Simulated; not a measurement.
# Ru2F5, r2SCAN: a self-consistent calculation at fixed positions

Program: an electronic-structure code (development build), plane waves with its own PAW datasets. The cell is a crystal's, with a point defect. It was generated, and needn't be a real material.

## Input

Lengths are in Å, energies in eV and positions fractional. Keys for the starting density, mixing and convergence are left out.

```yaml
crystal:
  lattice:
    - [-0.023249, -2.69424, 4.045242]
    - [2.233687, -1.585935, -4.077159]
    - [3.089822, 1.62831, 4.075388]
  atoms:
    - { symbol: Ru, position: [0.012094, 0.002547, 0.995429] }
    - { symbol: Ru, position: [0.497018, 0.503569, 0.503185] }
    - { symbol: F, position: [0.396512, 0.904541, 0.75401] }
    - { symbol: F, position: [0.097607, 0.252772, 0.750722] }
    - { symbol: F, position: [0.747428, 0.596749, 0.748428] }
    - { symbol: F, position: [0.902164, 0.748599, 0.247012] }
    - { symbol: F, position: [0.258356, 0.402796, 0.252764] }
kpoints:
  mp_grid: { grid: [5, 5, 4], shift: [0.0, 0.0, 0.5] }
magnetization:
  spin_polarized: false
scf:
  occupations: { method: fermi_dirac, width: 0.0101 }
  lower_state_search: "off"
hamiltonian:
  pseudopotentials: { kind: paw }
  xc: r2scan
total_charge: -1
basis:
  ecutwfc: 500
```

## Result

- Free energy: -15816.4969 eV per cell, -2259.4996 eV per atom (its zero depends on the PAW datasets)
- Energy extrapolated to zero smearing: -15816.4961 eV per cell
- Valence electrons: 68
- k-points at the start of the run: 50
- Spin: not polarised

Electrons near each atom are the smooth valence density's integral over a sphere (radii in Å: Ru 1.40, F 0.96). The spheres may overlap, only waves up to 11 Å⁻¹ are summed, and the values aren't ionic charges.

| Atom | Electrons |
|---|---|
| Ru 1 | 15.81 |
| Ru 2 | 15.84 |
| F 3 | 6.85 |
| F 4 | 6.84 |
| F 5 | 6.84 |
| F 6 | 6.83 |
| F 7 | 6.86 |

Long-wave Fourier components of the smooth valence density, as its integral over the cell times exp(-iG·r), in electrons:

| h k l | d, Å | Re | Im |
|---|---|---|---|
| 0 0 1 | 4.541 | 0.12 | 6.89 |
| 1 -1 1 | 4.065 | -0.20 | -7.09 |
| 0 1 0 | 4.017 | -5.18 | 3.47 |
| 1 0 0 | 3.988 | 4.70 | -4.73 |
| 1 -1 0 | 3.597 | 29.9 | -0.62 |
| 0 1 -1 | 3.594 | 20.5 | -5.14 |
| 1 0 1 | 3.554 | 20.4 | -5.00 |
| 1 -1 2 | 2.666 | 10.1 | 0.05 |
| 0 1 1 | 2.640 | 18.8 | 4.08 |
| 1 0 -1 | 2.639 | 18.3 | 3.33 |
| 1 -2 1 | 2.456 | 4.80 | -3.88 |
| 2 -1 1 | 2.430 | 3.22 | 3.45 |
| 1 1 0 | 2.409 | 3.18 | -5.13 |
| 0 1 -2 | 2.295 | 3.56 | -3.36 |

This state isn't known to be the ground state.
